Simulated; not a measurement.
# O, a composed functional: a self-consistent calculation at fixed positions

Program: an electronic-structure code (development build), plane waves with its own PAW datasets. The system is an isolated atom, molecule or cluster in a periodic box.

## Input

Lengths are in Å, energies in eV and positions fractional. Keys for the starting density, mixing and convergence are left out.

```yaml
crystal:
  lattice:
    - [10.710817, 0.0, 0.0]
    - [0.0, 9.02828, 0.0]
    - [0.0, 0.0, 9.375708]
  atoms:
    - { symbol: O, position: [0.450886, 0.478796, 0.851951] }
kpoints:
  mp_grid: { grid: [1, 1, 1], shift: [0.0, 0.0, 0.0] }
magnetization:
  spin_polarized: false
scf:
  occupations: { method: fermi_dirac }
  lower_state_search: "off"
hamiltonian:
  pseudopotentials: { kind: paw }
  xc:
    exchange: { pbe: { weight: 1.0, kappa: 1.227, mu: 0.21 } }
    correlation: pbe
basis:
  ecutwfc: 420
```

## Result

- Free energy: -561.0434 eV per cell, -561.0434 eV per atom (its zero depends on the PAW datasets)
- Energy extrapolated to zero smearing: -560.8524 eV per cell
- Valence electrons: 6
- k-points at the start of the run: 1
- Spin: not polarised

Electrons near each atom are the smooth valence density's integral over a sphere (radii in Å: O 0.95). The spheres may overlap, only waves up to 11 Å⁻¹ are summed, and the values aren't ionic charges.

| Atom | Electrons |
|---|---|
| O 1 | 5.01 |

Long-wave Fourier components of the smooth valence density, as its integral over the cell times exp(-iG·r), in electrons:

| h k l | d, Å | Re | Im |
|---|---|---|---|
| 1 0 0 | 10.711 | -5.54 | -1.77 |
| 0 0 1 | 9.376 | 3.44 | 4.62 |
| 0 1 0 | 9.028 | -5.69 | -0.76 |
| 1 0 1 | 7.055 | -1.82 | -5.29 |
| 1 0 -1 | 7.055 | -4.54 | 3.26 |
| 1 1 0 | 6.903 | 5.04 | 2.38 |
| 1 -1 0 | 6.903 | 5.48 | 0.97 |
| 0 1 1 | 6.503 | -2.68 | -4.83 |
| 0 1 -1 | 6.503 | -3.86 | 3.95 |
| 1 1 1 | 5.559 | 1.06 | 5.25 |
| 1 1 -1 | 5.559 | 4.73 | -2.51 |
| 1 -1 1 | 5.559 | 2.40 | 4.79 |
| 1 -1 -1 | 5.559 | 3.90 | -3.67 |
| 2 0 0 | 5.355 | 4.33 | 3.07 |

This state isn't known to be the ground state.
